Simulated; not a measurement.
# Er2Rh6B4, r2SCAN: a self-consistent calculation at fixed positions

Program: an electronic-structure code (development build), plane waves with its own PAW datasets. The cell matches entry 1510670 of the Crystallography Open Database, at 0.964 times its volume per atom.

## Input

Lengths are in Å, energies in eV and positions fractional. Keys for the starting density, mixing and convergence are left out.

```yaml
crystal:
  lattice:
    - [5.29344503, 0.0, 0.0]
    - [0.0, 9.13855292, 0.0]
    - [0.01869205, 0.0, -3.05962704]
  atoms:
    - { symbol: Er, position: [0.0, 0.0, 0.0] }
    - { symbol: Er, position: [0.5, 0.5, 0.0] }
    - { symbol: Rh, position: [0.0, 0.5, 0.5] }
    - { symbol: Rh, position: [0.5, 0.0, 0.5] }
    - { symbol: Rh, position: [0.25, 0.25, 0.5] }
    - { symbol: Rh, position: [0.75, 0.75, 0.5] }
    - { symbol: Rh, position: [0.25, 0.75, 0.5] }
    - { symbol: Rh, position: [0.75, 0.25, 0.5] }
    - { symbol: B, position: [0.0, 0.336, 0.0] }
    - { symbol: B, position: [0.5, 0.836, 0.0] }
    - { symbol: B, position: [0.0, 0.664, 0.0] }
    - { symbol: B, position: [0.5, 0.164, 0.0] }
kpoints:
  mp_grid: { grid: [4, 2, 6], shift: [0.5, 0.5, 0.5] }
magnetization:
  spin_polarized: true
scf:
  occupations: { method: fermi_dirac }
hamiltonian:
  pseudopotentials: { kind: paw }
  xc: r2scan
basis:
  ecutwfc: 500
```

## Result

- Free energy: -63326.0541 eV per cell, -5277.1712 eV per atom (its zero depends on the PAW datasets)
- Energy extrapolated to zero smearing: -63325.9793 eV per cell
- Valence electrons: 158
- k-points at the start of the run: 12
- Spin: collinear
- Total spin moment of the cell: about 5.9 μB

Electrons near each atom are the smooth valence density's integral over a sphere (radii in Å: Er 1.40, Rh 1.40, B 1.15). The spheres may overlap, only waves up to 11 Å⁻¹ are summed, and the values aren't ionic charges. The spin moments are the program's own, from other spheres that don't overlap.

| Atom | Electrons | Spin moment, μB |
|---|---|---|
| Er 1 | 19.95 | 2.94 |
| Er 2 | 19.95 | 2.94 |
| Rh 3 | 16.91 | 0.00 |
| Rh 4 | 16.91 | 0.00 |
| Rh 5 | 16.85 | 0.00 |
| Rh 6 | 16.85 | 0.00 |
| Rh 7 | 16.85 | 0.00 |
| Rh 8 | 16.85 | 0.00 |
| B 9 | 3.18 | 0.00 |
| B 10 | 3.18 | 0.00 |
| B 11 | 3.18 | 0.00 |
| B 12 | 3.18 | 0.00 |

Long-wave Fourier components of the smooth valence density, as its integral over the cell times exp(-iG·r), in electrons:

| h k l | d, Å | Re | Im |
|---|---|---|---|
| 1 1 0 | 4.580 | 3.69 | 0.00 |
| 1 -1 0 | 4.580 | 3.69 | 0.00 |
| 0 2 0 | 4.569 | 4.06 | 0.00 |
| 0 0 1 | 3.060 | -30.6 | 0.00 |
| 2 0 0 | 2.647 | 11.2 | 0.00 |
| 1 3 0 | 2.640 | 11.2 | 0.00 |
| 1 -3 0 | 2.640 | 11.2 | 0.00 |
| 1 1 1 | 2.550 | 41.8 | 0.00 |
| 1 -1 1 | 2.550 | 41.8 | 0.00 |
| 0 2 1 | 2.542 | 41.8 | 0.00 |
| 0 2 -1 | 2.542 | 41.8 | 0.00 |
| 1 1 -1 | 2.538 | 41.6 | 0.00 |
| 1 -1 -1 | 2.538 | 41.6 | 0.00 |
| 2 2 0 | 2.290 | 70.0 | 0.00 |

This state isn't known to be the ground state. An open f shell has many self-consistent states, and a run often ends in a higher one.
